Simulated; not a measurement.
# B2Tb, r2SCAN: a self-consistent calculation at fixed positions

Program: an electronic-structure code (development build), plane waves with its own PAW datasets. The cell matches entry 1510844 of the Crystallography Open Database, at 0.991 times its volume per atom.

## Input

Lengths are in Å, energies in eV and positions fractional. Keys for the starting density, mixing and convergence are left out.

```yaml
crystal:
  lattice:
    - [3.286775, 0.0, 0.0]
    - [-1.643387, 2.846431, 0.0]
    - [0.0, 0.0, 3.877563]
  atoms:
    - { symbol: B, position: [0.3333, 0.6667, 0.5] }
    - { symbol: B, position: [0.6666, 0.3333, 0.5] }
    - { symbol: Tb, position: [0.0, 0.0, 0.0] }
kpoints:
  mp_grid: { grid: [6, 6, 5], shift: [0.0, 0.0, 0.5] }
magnetization:
  spin_polarized: false
scf:
  occupations: { method: fermi_dirac }
  lower_state_search: standard
hamiltonian:
  pseudopotentials: { kind: paw }
  xc: r2scan
basis:
  ecutwfc: 500
```

## Result

- Free energy: -10265.9372 eV per cell, -3421.9791 eV per atom (its zero depends on the PAW datasets)
- Energy extrapolated to zero smearing: -10265.9031 eV per cell
- Valence electrons: 25
- k-points at the start of the run: 92 (the crystal's symmetry wasn't imposed)
- Spin: not polarised

Electrons near each atom are the smooth valence density's integral over a sphere (radii in Å: B 1.15, Tb 1.40). The spheres may overlap, only waves up to 11 Å⁻¹ are summed, and the values aren't ionic charges.

| Atom | Electrons |
|---|---|
| B 1 | 2.98 |
| B 2 | 2.98 |
| Tb 3 | 17.02 |

Long-wave Fourier components of the smooth valence density, as its integral over the cell times exp(-iG·r), in electrons:

| h k l | d, Å | Re | Im |
|---|---|---|---|
| 0 0 1 | 3.878 | 9.87 | 0.00 |
| 0 1 0 | 2.846 | 9.76 | 0.00 |
| 1 0 0 | 2.846 | 9.76 | 0.00 |
| 1 -1 0 | 2.846 | 9.76 | 0.00 |
| 0 1 1 | 2.295 | 9.82 | 0.00 |
| 0 1 -1 | 2.295 | 9.82 | 0.00 |
| 1 0 1 | 2.295 | 9.82 | 0.00 |
| 1 0 -1 | 2.295 | 9.82 | 0.00 |
| 1 -1 1 | 2.295 | 9.82 | 0.00 |
| 1 -1 -1 | 2.295 | 9.82 | 0.00 |
| 0 0 2 | 1.939 | 7.99 | 0.00 |
| 1 1 0 | 1.643 | 5.73 | 0.00 |
| 1 -2 0 | 1.643 | 5.73 | 0.00 |
| 2 -1 0 | 1.643 | 5.73 | 0.00 |

This state isn't known to be the ground state.
